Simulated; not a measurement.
# Bi4Zn4, r2SCAN: a self-consistent calculation at fixed positions

Program: an electronic-structure code (development build), plane waves with its own PAW datasets. The cell is a slab in vacuum. It was generated, and needn't be a real material.

## Input

Lengths are in Å, energies in eV and positions fractional. Keys for the starting density, mixing and convergence are left out.

```yaml
crystal:
  lattice:
    - [7.38728, 0.0, 0.0]
    - [-0.003119, -4.592687, 0.0]
    - [0.0, 0.0, 20.307309]
  atoms:
    - { symbol: Bi, position: [0.366695, 0.725156, 0.163629] }
    - { symbol: Bi, position: [0.385972, 0.24547, 0.349693] }
    - { symbol: Bi, position: [0.879835, 0.763259, 0.048735] }
    - { symbol: Bi, position: [0.87759, 0.216547, 0.215861] }
    - { symbol: Zn, position: [0.026403, 0.737844, 0.140748] }
    - { symbol: Zn, position: [0.983559, 0.19807, 0.36792] }
    - { symbol: Zn, position: [0.498539, 0.750072, 0.026365] }
    - { symbol: Zn, position: [0.52314, 0.285459, 0.225355] }
kpoints:
  mp_grid: { grid: [3, 4, 1], shift: [0.0, 0.0, 0.0] }
magnetization:
  spin_polarized: false
scf:
  occupations: { method: cold, width: 0.2175 }
  lower_state_search: "off"
hamiltonian:
  pseudopotentials: { kind: paw }
  xc: r2scan
basis:
  ecutwfc: 500
```

## Result

- Free energy: -62939.0668 eV per cell, -7867.3833 eV per atom (its zero depends on the PAW datasets)
- Energy extrapolated to zero smearing: -62939.0558 eV per cell
- Valence electrons: 108
- k-points at the start of the run: 7
- Spin: not polarised

Electrons near each atom are the smooth valence density's integral over a sphere (radii in Å: Bi 1.40, Zn 1.40). The spheres may overlap, only waves up to 11 Å⁻¹ are summed, and the values aren't ionic charges.

| Atom | Electrons |
|---|---|
| Bi 1 | 12.86 |
| Bi 2 | 12.70 |
| Bi 3 | 12.99 |
| Bi 4 | 12.76 |
| Zn 5 | 11.69 |
| Zn 6 | 10.79 |
| Zn 7 | 10.85 |
| Zn 8 | 11.21 |

Long-wave Fourier components of the smooth valence density, as its integral over the cell times exp(-iG·r), in electrons:

| h k l | d, Å | Re | Im |
|---|---|---|---|
| 0 0 1 | 20.307 | 29.2 | -75.1 |
| 0 0 2 | 10.154 | -15.6 | -20.1 |
| 1 0 0 | 7.387 | 0.19 | 0.53 |
| 1 0 1 | 6.942 | -3.32 | 8.40 |
| 1 0 -1 | 6.942 | 2.19 | 9.18 |
| 0 0 3 | 6.769 | 3.17 | -11.8 |
| 1 0 2 | 5.974 | 8.84 | 1.14 |
| 1 0 -2 | 5.974 | -2.59 | 8.27 |
| 0 0 4 | 5.077 | -7.56 | 2.28 |
| 1 0 3 | 4.991 | -10.2 | -9.12 |
| 1 0 -3 | 4.991 | -1.18 | 15.0 |
| 0 1 0 | 4.593 | 2.04 | 0.86 |
| 0 1 1 | 4.480 | -16.6 | 40.1 |
| 0 1 -1 | 4.480 | 11.3 | 41.9 |

This state isn't known to be the ground state.
